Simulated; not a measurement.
# Sr2CuO2Cl2, PBEsol with spin-orbit coupling: a self-consistent calculation at fixed positions

Program: an electronic-structure code (development build), plane waves with its own PAW datasets. The cell is strained, with displaced atoms. It was generated, and needn't be a real material.

## Input

Lengths are in Å, energies in eV and positions fractional. Keys for the starting density, mixing and convergence are left out.

```yaml
crystal:
  lattice:
    - [0.001406, 3.91599, 0.002048]
    - [3.92019, 0.001406, 0.001656]
    - [1.957544, 1.954675, -7.703929]
  atoms:
    - { symbol: Sr, position: [0.421994, 0.391399, 0.212528] }
    - { symbol: Sr, position: [0.66011, 0.635328, 0.792833] }
    - { symbol: Cu, position: [0.969781, 0.973125, 0.99108], spin: 1, spin_axis: [0.23915, 0.2388, -0.94116] }
    - { symbol: O, position: [0.53531, 0.99962, 0.984822] }
    - { symbol: O, position: [0.012835, 0.469259, 0.99239] }
    - { symbol: Cl, position: [0.174018, 0.215946, 0.623468] }
    - { symbol: Cl, position: [0.80944, 0.769987, 0.362246] }
kpoints:
  mp_grid: { grid: [5, 5, 3], shift: [0.0, 0.5, 0.5] }
magnetization:
  noncollinear: true
  spin_orbit: true
scf:
  occupations: { method: fermi_dirac, width: 0.0352 }
hamiltonian:
  pseudopotentials: { kind: paw_fr }
  xc: pbesol
basis:
  ecutwfc: 420
```

## Result

- Free energy: -16827.0060 eV per cell, -2403.8580 eV per atom (its zero depends on the PAW datasets)
- Energy extrapolated to zero smearing: -16827.0041 eV per cell
- Valence electrons: 65
- k-points at the start of the run: 75
- Spin: spinor wavefunctions, with every site's spin moment under 0.01 μB

Electrons near each atom are the smooth valence density's integral over a sphere (radii in Å: Sr 1.40, Cu 1.40, O 0.95, Cl 1.28). The spheres may overlap, only waves up to 11 Å⁻¹ are summed, and the values aren't ionic charges.

| Atom | Electrons |
|---|---|
| Sr 1 | 8.11 |
| Sr 2 | 8.21 |
| Cu 3 | 19.47 |
| O 4 | 5.74 |
| O 5 | 5.67 |
| Cl 6 | 6.24 |
| Cl 7 | 6.25 |

Long-wave Fourier components of the smooth valence density, as the integral over the cell of the density times exp(-iG·r), in electrons:

| h k l | d, Å | Re | Im |
|---|---|---|---|
| 0 0 1 | 7.706 | 25.3 | 1.42 |
| 0 0 2 | 3.853 | 14.8 | 3.52 |
| 0 1 0 | 3.800 | 8.71 | 2.49 |
| 0 1 1 | 3.798 | 11.1 | 4.34 |
| 1 0 0 | 3.796 | 11.0 | 6.16 |
| 1 0 1 | 3.794 | 9.29 | 7.39 |
| 0 1 -1 | 3.118 | 13.1 | 0.26 |
| 1 0 -1 | 3.116 | 12.1 | 1.69 |
| 0 1 2 | 3.115 | 9.68 | 2.29 |
| 1 0 2 | 3.113 | 9.96 | 2.67 |
| 1 1 1 | 2.772 | 18.0 | 3.47 |
| 1 -1 0 | 2.769 | 20.0 | 1.00 |
| 1 1 0 | 2.609 | 0.45 | 4.60 |
| 1 1 2 | 2.607 | 4.39 | 3.69 |

This state isn't known to be the ground state.
